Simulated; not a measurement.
# PbTiO3, HSE06: a self-consistent calculation at fixed positions

Program: an electronic-structure code (development build), plane waves with its own PAW datasets. The cell matches entry 2107534 of the Crystallography Open Database, at 0.972 times its volume per atom.

## Input

Lengths are in Å, energies in eV and positions fractional. Keys for the starting density, mixing and convergence are left out.

```yaml
crystal:
  lattice:
    - [3.93558323, 0.0, 0.0]
    - [0.0, 3.93558323, 0.0]
    - [0.0, 0.0, 3.93558323]
  atoms:
    - { symbol: Pb, position: [0.0, 0.0, 0.0] }
    - { symbol: Ti, position: [0.5, 0.5, 0.5], spin: 1.0 }
    - { symbol: O, position: [0.0, 0.5, 0.5] }
    - { symbol: O, position: [0.5, 0.0, 0.5] }
    - { symbol: O, position: [0.5, 0.5, 0.0] }
kpoints:
  mp_grid: { grid: [3, 3, 3], shift: [0, 0, 0] }
magnetization:
  spin_polarized: true
scf:
  occupations: { method: fermi_dirac }
hamiltonian:
  pseudopotentials: { kind: paw }
  xc: hse06
basis:
  ecutwfc: 420
```

## Result

The hybrid ran on the mesh above. Its free energy and density were then corrected to a 5×5×5 mesh, by adding the change that a PBE run showed between the two meshes.

- Free energy: -16114.7679 eV per cell, -3222.9536 eV per atom (its zero depends on the PAW datasets)
- Valence electrons: 44
- k-points at the start of the run: 4
- Spin: collinear, with every site's spin moment under 0.01 μB

Electrons near each atom are the smooth valence density's integral over a sphere (radii in Å: Pb 1.40, Ti 1.40, O 0.95). The spheres may overlap, only waves up to 11 Å⁻¹ are summed, and the values aren't ionic charges.

| Atom | Electrons |
|---|---|
| Pb 1 | 11.76 |
| Ti 2 | 11.82 |
| O 3 | 5.74 |
| O 4 | 5.74 |
| O 5 | 5.74 |

Long-wave Fourier components of the smooth valence density, as its integral over the cell times exp(-iG·r), in electrons:

| h k l | d, Å | Re | Im |
|---|---|---|---|
| 0 0 1 | 3.936 | -4.32 | 0.00 |
| 0 1 0 | 3.936 | -4.32 | 0.00 |
| 1 0 0 | 3.936 | -4.32 | 0.00 |
| 0 1 1 | 2.783 | 9.22 | 0.00 |
| 0 1 -1 | 2.783 | 9.22 | 0.00 |
| 1 0 1 | 2.783 | 9.22 | 0.00 |
| 1 0 -1 | 2.783 | 9.22 | 0.00 |
| 1 1 0 | 2.783 | 9.22 | 0.00 |
| 1 -1 0 | 2.783 | 9.22 | 0.00 |
| 1 1 1 | 2.272 | 10.6 | 0.00 |
| 1 1 -1 | 2.272 | 10.6 | 0.00 |
| 1 -1 1 | 2.272 | 10.6 | 0.00 |
| 1 -1 -1 | 2.272 | 10.6 | 0.00 |
| 0 0 2 | 1.968 | 17.7 | 0.00 |

This state isn't known to be the ground state. A hybrid can settle in a wrong state on a partly filled d or f shell, so these values are doubtful.
